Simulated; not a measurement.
# FeCrZnIr, LDA: a self-consistent calculation at fixed positions

Program: an electronic-structure code (development build), plane waves with its own PAW datasets. The cell is a known structure type with other elements put in, at an estimated volume, with no exact symmetry. It was generated, and needn't be a real material.

## Input

Lengths are in Å, energies in eV and positions fractional. Keys for the starting density, mixing and convergence are left out.

```yaml
crystal:
  lattice:
    - [0.0524251, 2.79177268, 2.86169061]
    - [2.93911938, -0.18066939, 2.95891379]
    - [2.90984115, 2.73954231, -0.00666458]
  atoms:
    - { symbol: Fe, position: [0.013891756, 0.012906326, 0.006318984], spin: 2.97, spin_axis: [0.0, 0.0, 1.0] }
    - { symbol: Cr, position: [0.230677813, 0.245613211, 0.253362556], spin: 2.23, spin_axis: [0.40592, 0.0, 0.91391] }
    - { symbol: Zn, position: [0.514995618, 0.505611938, 0.491251672] }
    - { symbol: Ir, position: [0.752435529, 0.764522258, 0.753601645] }
kpoints:
  mp_grid: { grid: [6, 5, 5], shift: [0.0, 0.5, 0.5] }
magnetization:
  noncollinear: true
  spin_orbit: false
scf:
  occupations: { method: fermi_dirac }
hamiltonian:
  pseudopotentials: { kind: paw }
  xc: lda
basis:
  ecutwfc: 420
```

## Result

The moments were held by a constraint that the input above leaves out: spin_locking {"lock_directions": true}.

- Free energy: -22652.1706 eV per cell, -5663.0427 eV per atom (its zero depends on the PAW datasets)
- Energy extrapolated to zero smearing: -22652.1111 eV per cell
- Valence electrons: 59
- k-points at the start of the run: 76
- Spin: spinor wavefunctions
- Total spin moment of the cell: about (0.0, 0.0, 2.3) μB

Electrons near each atom are the smooth valence density's integral over a sphere (radii in Å: Fe 1.40, Cr 1.40, Zn 1.40, Ir 1.40). The spheres may overlap, only waves up to 11 Å⁻¹ are summed, and the values aren't ionic charges. The spin moments are the program's own, under a smooth weight round each atom that overlaps its neighbours', so an atom can show some of a neighbour's spin and they needn't add up to the total.

| Atom | Electrons | Spin moment (x, y, z), μB |
|---|---|---|
| Fe 1 | 16.24 | 0.00, 0.00, 1.97 |
| Cr 2 | 13.79 | 0.00, 0.00, 0.02 |
| Zn 3 | 12.14 | 0.00, 0.00, 0.02 |
| Ir 4 | 16.33 | 0.00, 0.00, 0.20 |

Long-wave Fourier components of the smooth valence density, as its integral over the cell times exp(-iG·r), in electrons:

| h k l | d, Å | Re | Im |
|---|---|---|---|
| 0 1 0 | 3.455 | 4.50 | 0.29 |
| 0 0 1 | 3.306 | 3.19 | -0.09 |
| 1 0 0 | 3.298 | 4.53 | 0.73 |
| 1 1 1 | 3.283 | 0.22 | -2.68 |
| 1 1 0 | 2.911 | 0.62 | -3.33 |
| 0 1 1 | 2.898 | 0.70 | -0.16 |
| 1 0 1 | 2.852 | 0.76 | -2.30 |
| 1 2 1 | 2.084 | 27.5 | -3.46 |
| 0 1 -1 | 2.078 | 28.1 | -1.03 |
| 1 -1 0 | 2.070 | 27.9 | 0.66 |
| 1 0 -1 | 2.025 | 27.1 | -0.37 |
| 2 1 1 | 1.999 | 26.1 | -2.69 |
| 1 1 2 | 1.998 | 26.4 | -2.32 |
| 1 2 0 | 1.791 | -0.40 | 0.35 |
